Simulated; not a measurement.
# EuSi2Al2Rh2Cl2O2, revPBE: a self-consistent calculation at fixed positions

Program: an electronic-structure code (development build), plane waves with its own PAW datasets. The cell is a stack of two films. It was generated, and needn't be a real material.

## Input

Lengths are in Å, energies in eV and positions fractional. Keys for the starting density, mixing and convergence are left out.

```yaml
crystal:
  lattice:
    - [3.955834, -0.015989, -0.018634]
    - [1.046645, -3.450826, -0.014653]
    - [-0.07556, 0.04564, 15.981228]
  atoms:
    - { symbol: Eu, position: [0.063511, 0.134344, 0.242172] }
    - { symbol: Si, position: [0.395354, 0.47215, 0.371454] }
    - { symbol: Si, position: [0.73256, 0.78543, 0.113776] }
    - { symbol: Al, position: [0.388232, 0.490133, 0.06427] }
    - { symbol: Al, position: [0.732818, 0.792975, 0.422542] }
    - { symbol: Rh, position: [0.45436, 0.137733, 0.675371] }
    - { symbol: Rh, position: [0.943514, 0.626937, 0.571612] }
    - { symbol: Cl, position: [0.440383, 0.641185, 0.773032] }
    - { symbol: Cl, position: [0.950679, 0.134593, 0.924381] }
    - { symbol: O, position: [0.449777, 0.638991, 0.59909] }
    - { symbol: O, position: [0.951221, 0.135965, 0.644392] }
kpoints:
  mp_grid: { grid: [5, 5, 2], shift: [0.5, 0.5, 0.5] }
magnetization:
  spin_polarized: false
scf:
  occupations: { method: fermi_dirac }
  lower_state_search: "off"
hamiltonian:
  pseudopotentials: { kind: paw }
  xc: revpbe
basis:
  ecutwfc: 420
```

## Result

- Free energy: -27236.3892 eV per cell, -2476.0354 eV per atom (its zero depends on the PAW datasets)
- Energy extrapolated to zero smearing: -27235.9066 eV per cell
- Valence electrons: 91
- k-points at the start of the run: 25
- Spin: not polarised

Electrons near each atom are the smooth valence density's integral over a sphere (radii in Å: Eu 1.40, Si 1.40, Al 1.40, Rh 1.40, Cl 1.28, O 0.95). The spheres may overlap, only waves up to 11 Å⁻¹ are summed, and the values aren't ionic charges.

| Atom | Electrons |
|---|---|
| Eu 1 | 14.74 |
| Si 2 | 3.45 |
| Si 3 | 3.48 |
| Al 4 | 2.05 |
| Al 5 | 2.26 |
| Rh 6 | 16.35 |
| Rh 7 | 16.34 |
| Cl 8 | 6.19 |
| Cl 9 | 6.07 |
| O 10 | 5.64 |
| O 11 | 5.61 |

Long-wave Fourier components of the smooth valence density, as its integral over the cell times exp(-iG·r), in electrons:

| h k l | d, Å | Re | Im |
|---|---|---|---|
| 0 0 1 | 15.980 | -22.8 | 15.9 |
| 0 0 2 | 7.990 | -13.4 | -30.1 |
| 0 0 3 | 5.327 | 14.8 | 25.8 |
| 0 0 4 | 3.995 | -5.60 | 2.60 |
| 1 0 0 | 3.781 | 8.05 | -2.67 |
| 1 0 -1 | 3.685 | 1.77 | 15.0 |
| 1 0 1 | 3.673 | -1.97 | -15.7 |
| 0 1 0 | 3.446 | 4.94 | -6.26 |
| 1 0 -2 | 3.427 | 5.73 | 9.56 |
| 1 0 2 | 3.408 | 7.63 | 11.2 |
| 0 1 -1 | 3.373 | 10.9 | -2.95 |
| 0 1 1 | 3.365 | 3.85 | -9.68 |
| 0 0 5 | 3.196 | 6.14 | -6.89 |
| 0 1 -2 | 3.171 | -14.9 | 15.6 |

This state isn't known to be the ground state.
